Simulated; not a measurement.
# O12Gd6Na6, a composed functional: a self-consistent calculation at fixed positions

Program: an electronic-structure code (development build), plane waves with its own PAW datasets. The cell is a slab in vacuum. It was generated, and needn't be a real material.

## Input

Lengths are in Å, energies in eV and positions fractional. Keys for the starting density, mixing and convergence are left out.

```yaml
crystal:
  lattice:
    - [4.702552, 0.0, 0.0]
    - [-0.038243, -4.616458, 0.0]
    - [0.0, 0.0, 22.943583]
  atoms:
    - { symbol: O, position: [0.382435, 0.376861, 0.070112] }
    - { symbol: O, position: [0.895011, 0.855807, 0.297619] }
    - { symbol: O, position: [0.403847, 0.352575, 0.525232] }
    - { symbol: O, position: [0.891781, 0.364934, 0.184901] }
    - { symbol: O, position: [0.392964, 0.847223, 0.413351] }
    - { symbol: O, position: [0.914866, 0.343058, 0.640711] }
    - { symbol: O, position: [0.371679, 0.859356, 0.15488] }
    - { symbol: O, position: [0.906811, 0.355076, 0.384344] }
    - { symbol: O, position: [0.407455, 0.832157, 0.612517] }
    - { symbol: O, position: [0.886764, 0.868064, 0.042905] }
    - { symbol: O, position: [0.3912, 0.359548, 0.26969] }
    - { symbol: O, position: [0.889865, 0.846335, 0.500284] }
    - { symbol: Gd, position: [0.384549, 0.371517, 0.170164] }
    - { symbol: Gd, position: [0.888504, 0.851548, 0.399545] }
    - { symbol: Gd, position: [0.40584, 0.339328, 0.622997] }
    - { symbol: Gd, position: [0.373476, 0.876577, 0.056945] }
    - { symbol: Gd, position: [0.89431, 0.358241, 0.28496] }
    - { symbol: Gd, position: [0.401227, 0.848914, 0.512223] }
    - { symbol: Na, position: [0.88089, 0.861646, 0.170149] }
    - { symbol: Na, position: [0.398567, 0.342989, 0.397343] }
    - { symbol: Na, position: [0.899573, 0.842572, 0.624941] }
    - { symbol: Na, position: [0.875871, 0.374996, 0.05649] }
    - { symbol: Na, position: [0.387604, 0.849835, 0.28587] }
    - { symbol: Na, position: [0.896844, 0.338644, 0.51041] }
kpoints:
  mp_grid: { grid: [4, 4, 1], shift: [0.5, 0.5, 0.0] }
magnetization:
  spin_polarized: false
scf:
  occupations: { method: fermi_dirac, width: 0.0411 }
  lower_state_search: "off"
hamiltonian:
  pseudopotentials: { kind: paw }
  xc: { exchange: { pbe: 0.29, rpbe: 0.71 }, correlation: pbe }
basis:
  ecutwfc: 420
```

## Result

- Free energy: -71779.5872 eV per cell, -2990.8161 eV per atom (its zero depends on the PAW datasets)
- Energy extrapolated to zero smearing: -71779.2876 eV per cell
- Valence electrons: 234
- k-points at the start of the run: 8
- Spin: not polarised

Electrons near each atom are the smooth valence density's integral over a sphere (radii in Å: O 0.95, Gd 1.40, Na 1.40). The spheres may overlap, only waves up to 11 Å⁻¹ are summed, and the values aren't ionic charges.

| Atom | Electrons |
|---|---|
| O 1 | 5.66 |
| O 2 | 5.66 |
| O 3 | 5.68 |
| O 4 | 5.66 |
| O 5 | 5.67 |
| O 6 | 5.57 |
| O 7 | 5.68 |
| O 8 | 5.67 |
| O 9 | 5.66 |
| O 10 | 5.58 |
| O 11 | 5.66 |
| O 12 | 5.66 |
| Gd 13 | 15.98 |
| Gd 14 | 15.98 |
| Gd 15 | 15.92 |
| Gd 16 | 15.92 |
| Gd 17 | 15.99 |
| Gd 18 | 16.01 |
| Na 19 | 8.46 |
| Na 20 | 8.46 |
| Na 21 | 8.45 |
| Na 22 | 8.45 |
| Na 23 | 8.46 |
| Na 24 | 8.47 |

Long-wave Fourier components of the smooth valence density, as the integral over the cell of the density times exp(-iG·r), in electrons:

| h k l | d, Å | Re | Im |
|---|---|---|---|
| 0 0 1 | 22.944 | -50.6 | -77.8 |
| 0 0 2 | 11.472 | 22.7 | -47.7 |
| 0 0 3 | 7.648 | 5.39 | -0.98 |
| 0 0 4 | 5.736 | -17.0 | -20.4 |
| 1 0 0 | 4.702 | -8.90 | -7.92 |
| 0 1 0 | 4.617 | -0.68 | 0.65 |
| 1 0 1 | 4.607 | 1.15 | -11.9 |
| 1 0 -1 | 4.607 | -4.68 | 1.58 |
| 0 0 5 | 4.589 | 8.34 | -29.3 |
| 0 1 1 | 4.526 | -3.26 | 0.46 |
| 0 1 -1 | 4.526 | -1.36 | -6.09 |
| 1 0 2 | 4.351 | -31.0 | 15.6 |
| 1 0 -2 | 4.351 | 7.47 | -30.5 |
| 0 1 2 | 4.283 | 9.11 | 28.4 |

A later search on this cell and these settings reached a state 1.2 meV per atom lower, so the state above isn't the ground state. Spin polarisation was switched off, and a magnetic state may lie much lower.
